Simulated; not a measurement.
# SeGa, a composed functional: a self-consistent calculation at fixed positions

Program: an electronic-structure code (development build), plane waves with its own PAW datasets. The cell is a known structure type with other elements put in, at an estimated volume. It was generated, and needn't be a real material.

## Input

Lengths are in Å, energies in eV and positions fractional. Keys for the starting density, mixing and convergence are left out.

```yaml
crystal:
  lattice:
    - [3.332335, 0.0, 0.0]
    - [0.0, 3.332335, 0.0]
    - [0.0, 0.0, 3.332335]
  atoms:
    - { symbol: Se, position: [0.5, 0.5, 0.5] }
    - { symbol: Ga, position: [0.0, 0.0, 0.0] }
kpoints:
  mp_grid: { grid: [5, 5, 5], shift: [0.5, 0.5, 0.5] }
magnetization:
  spin_polarized: false
scf:
  occupations: { method: fermi_dirac }
  lower_state_search: "off"
hamiltonian:
  pseudopotentials: { kind: paw }
  xc: { exchange: b88, correlation: pbe }
basis:
  ecutwfc: 420
```

## Result

- Free energy: -9272.9469 eV per cell, -4636.4734 eV per atom (its zero depends on the PAW datasets)
- Energy extrapolated to zero smearing: -9272.9265 eV per cell
- Valence electrons: 29
- k-points at the start of the run: 10
- Spin: not polarised

Electrons near each atom are the smooth valence density's integral over a sphere (radii in Å: Se 1.40, Ga 1.40). The spheres may overlap, only waves up to 11 Å⁻¹ are summed, and the values aren't ionic charges.

| Atom | Electrons |
|---|---|
| Se 1 | 15.01 |
| Ga 2 | 11.78 |

Long-wave Fourier components of the smooth valence density, as its integral over the cell times exp(-iG·r), in electrons:

| h k l | d, Å | Re | Im |
|---|---|---|---|
| 0 0 1 | 3.332 | -2.08 | 0.00 |
| 0 1 0 | 3.332 | -2.08 | 0.00 |
| 1 0 0 | 3.332 | -2.08 | 0.00 |
| 0 1 1 | 2.356 | 16.9 | 0.00 |
| 0 1 -1 | 2.356 | 16.9 | 0.00 |
| 1 0 1 | 2.356 | 16.9 | 0.00 |
| 1 0 -1 | 2.356 | 16.9 | 0.00 |
| 1 1 0 | 2.356 | 16.9 | 0.00 |
| 1 -1 0 | 2.356 | 16.9 | 0.00 |
| 1 1 1 | 1.924 | -0.70 | 0.00 |
| 1 1 -1 | 1.924 | -0.70 | 0.00 |
| 1 -1 1 | 1.924 | -0.70 | 0.00 |
| 1 -1 -1 | 1.924 | -0.70 | 0.00 |
| 0 0 2 | 1.666 | 12.3 | 0.00 |

This state isn't known to be the ground state.
